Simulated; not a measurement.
# Sn4Au4Mg4, a composed functional: a self-consistent calculation at fixed positions

Program: an electronic-structure code (development build), plane waves with its own PAW datasets. The cell is strained, with displaced atoms. It was generated, and needn't be a real material.

## Input

Lengths are in Å, energies in eV and positions fractional. Keys for the starting density, mixing and convergence are left out.

```yaml
crystal:
  lattice:
    - [-3.180318, 6.345432, 3.201905]
    - [3.149101, -3.156353, 6.339868]
    - [3.167062, 3.167733, -0.00329]
  atoms:
    - { symbol: Sn, position: [0.9937, 0.99476, 0.023948] }
    - { symbol: Sn, position: [0.999486, 0.516523, 0.48698] }
    - { symbol: Sn, position: [0.505646, 0.740412, 0.745665] }
    - { symbol: Sn, position: [0.513715, 0.256293, 0.24201] }
    - { symbol: Au, position: [0.133372, 0.193815, 0.448892] }
    - { symbol: Au, position: [0.129977, 0.674275, 0.930658] }
    - { symbol: Au, position: [0.619848, 0.940758, 0.16124] }
    - { symbol: Au, position: [0.633734, 0.43621, 0.675783] }
    - { symbol: Mg, position: [0.247812, 0.378107, 0.848057] }
    - { symbol: Mg, position: [0.239213, 0.867336, 0.36792] }
    - { symbol: Mg, position: [0.744609, 0.117194, 0.646158] }
    - { symbol: Mg, position: [0.763378, 0.629524, 0.122431] }
kpoints:
  mp_grid: { grid: [3, 3, 4], shift: [0.0, 0.5, 0.5] }
magnetization:
  spin_polarized: false
scf:
  occupations: { method: methfessel_paxton, width: 0.0152 }
  lower_state_search: "off"
hamiltonian:
  pseudopotentials: { kind: paw }
  xc: { exchange: r2scan, correlation: pbesol }
basis:
  ecutwfc: 500
```

## Result

- Free energy: -84618.5672 eV per cell, -7051.5473 eV per atom (its zero depends on the PAW datasets)
- Energy extrapolated to zero smearing: -84618.5670 eV per cell
- Valence electrons: 172
- k-points at the start of the run: 18
- Spin: not polarised

Electrons near each atom are the smooth valence density's integral over a sphere (radii in Å: Sn 1.40, Au 1.40, Mg 1.40). The spheres may overlap, only waves up to 11 Å⁻¹ are summed, and the values aren't ionic charges.

| Atom | Electrons |
|---|---|
| Sn 1 | 12.31 |
| Sn 2 | 12.41 |
| Sn 3 | 12.35 |
| Sn 4 | 12.36 |
| Au 5 | 18.04 |
| Au 6 | 18.18 |
| Au 7 | 18.12 |
| Au 8 | 18.14 |
| Mg 9 | 9.05 |
| Mg 10 | 8.98 |
| Mg 11 | 9.02 |
| Mg 12 | 9.01 |

Long-wave Fourier components of the smooth valence density, as its integral over the cell times exp(-iG·r), in electrons:

| h k l | d, Å | Re | Im |
|---|---|---|---|
| 0 1 0 | 7.640 | -2.93 | 1.31 |
| 1 0 0 | 7.352 | 0.50 | 1.27 |
| 1 -1 0 | 5.808 | -2.03 | -0.51 |
| 1 1 0 | 4.902 | -1.23 | 3.84 |
| 0 0 1 | 4.286 | 0.85 | 1.30 |
| 1 0 1 | 4.284 | -1.22 | 1.20 |
| 0 2 0 | 3.820 | 1.03 | -2.72 |
| 1 -1 1 | 3.820 | -7.78 | 4.59 |
| 0 1 1 | 3.816 | 4.74 | -0.10 |
| 2 0 0 | 3.676 | 4.43 | -56.5 |
| 0 1 -1 | 3.664 | 9.63 | 54.1 |
| 1 1 1 | 3.659 | 5.59 | 51.5 |
| 1 -2 0 | 3.650 | 9.23 | 54.8 |
| 2 -1 0 | 3.554 | 3.68 | -1.88 |

This state isn't known to be the ground state.
